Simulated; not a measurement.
# Rb2Ru6S4, r2SCAN: a self-consistent calculation at fixed positions

Program: an electronic-structure code (development build), plane waves with its own PAW datasets. The cell is a known structure type with other elements put in, at an estimated volume. It was generated, and needn't be a real material.

## Input

Lengths are in Å, energies in eV and positions fractional. Keys for the starting density, mixing and convergence are left out.

```yaml
crystal:
  lattice:
    - [0.0, 3.941325, 0.0]
    - [7.40711, -1.970662, 0.0]
    - [3.164571, 0.0, -7.742968]
  atoms:
    - { symbol: Rb, position: [0.1354, 0.2708, 0.9574] }
    - { symbol: Rb, position: [0.8646, 0.7292, 0.0426] }
    - { symbol: Ru, position: [0.5942, 0.1884, 0.3623] }
    - { symbol: Ru, position: [0.4058, 0.8116, 0.6377] }
    - { symbol: Ru, position: [0.689, 0.378, 0.5705] }
    - { symbol: Ru, position: [0.311, 0.622, 0.4295] }
    - { symbol: Ru, position: [0.0609, 0.1218, 0.5968] }
    - { symbol: Ru, position: [0.9391, 0.8782, 0.4032] }
    - { symbol: S, position: [0.477, 0.954, 0.2485] }
    - { symbol: S, position: [0.523, 0.046, 0.7515] }
    - { symbol: S, position: [0.1921, 0.3842, 0.3247] }
    - { symbol: S, position: [0.8079, 0.6158, 0.6753] }
kpoints:
  mp_grid: { grid: [5, 3, 3], shift: [0.0, 0.0, 0.5] }
magnetization:
  spin_polarized: false
scf:
  occupations: { method: gaussian, width: 0.0735 }
  lower_state_search: "off"
hamiltonian:
  pseudopotentials: { kind: paw }
  xc: r2scan
basis:
  ecutwfc: 500
```

## Result

- Free energy: -45526.1111 eV per cell, -3793.8426 eV per atom (its zero depends on the PAW datasets)
- Energy extrapolated to zero smearing: -45526.0923 eV per cell
- Valence electrons: 138
- k-points at the start of the run: 23
- Spin: not polarised

Electrons near each atom are the smooth valence density's integral over a sphere (radii in Å: Rb 1.40, Ru 1.40, S 1.32). The spheres may overlap, only waves up to 11 Å⁻¹ are summed, and the values aren't ionic charges.

| Atom | Electrons |
|---|---|
| Rb 1 | 7.50 |
| Rb 2 | 7.50 |
| Ru 3 | 15.41 |
| Ru 4 | 15.41 |
| Ru 5 | 15.47 |
| Ru 6 | 15.47 |
| Ru 7 | 15.48 |
| Ru 8 | 15.48 |
| S 9 | 5.82 |
| S 10 | 5.82 |
| S 11 | 5.71 |
| S 12 | 5.71 |

Long-wave Fourier components of the smooth valence density, as its integral over the cell times exp(-iG·r), in electrons:

| h k l | d, Å | Re | Im |
|---|---|---|---|
| 0 0 1 | 7.743 | -59.6 | 0.00 |
| 0 1 0 | 6.857 | 11.1 | 0.00 |
| 0 1 1 | 6.496 | -3.10 | 0.00 |
| 0 1 -1 | 4.377 | -3.60 | 0.00 |
| 0 1 2 | 4.100 | -8.26 | 0.00 |
| 0 0 2 | 3.872 | 16.7 | 0.00 |
| 1 0 0 | 3.788 | -3.89 | 0.00 |
| 1 -1 0 | 3.788 | -3.88 | 0.00 |
| 0 2 1 | 3.695 | -0.90 | 0.00 |
| 1 0 1 | 3.552 | 8.67 | 0.00 |
| 1 -1 -1 | 3.552 | 8.66 | 0.00 |
| 0 2 0 | 3.428 | -17.1 | 0.00 |
| 1 0 -1 | 3.270 | 6.07 | 0.00 |
| 1 -1 1 | 3.270 | 6.07 | 0.00 |

This state isn't known to be the ground state.
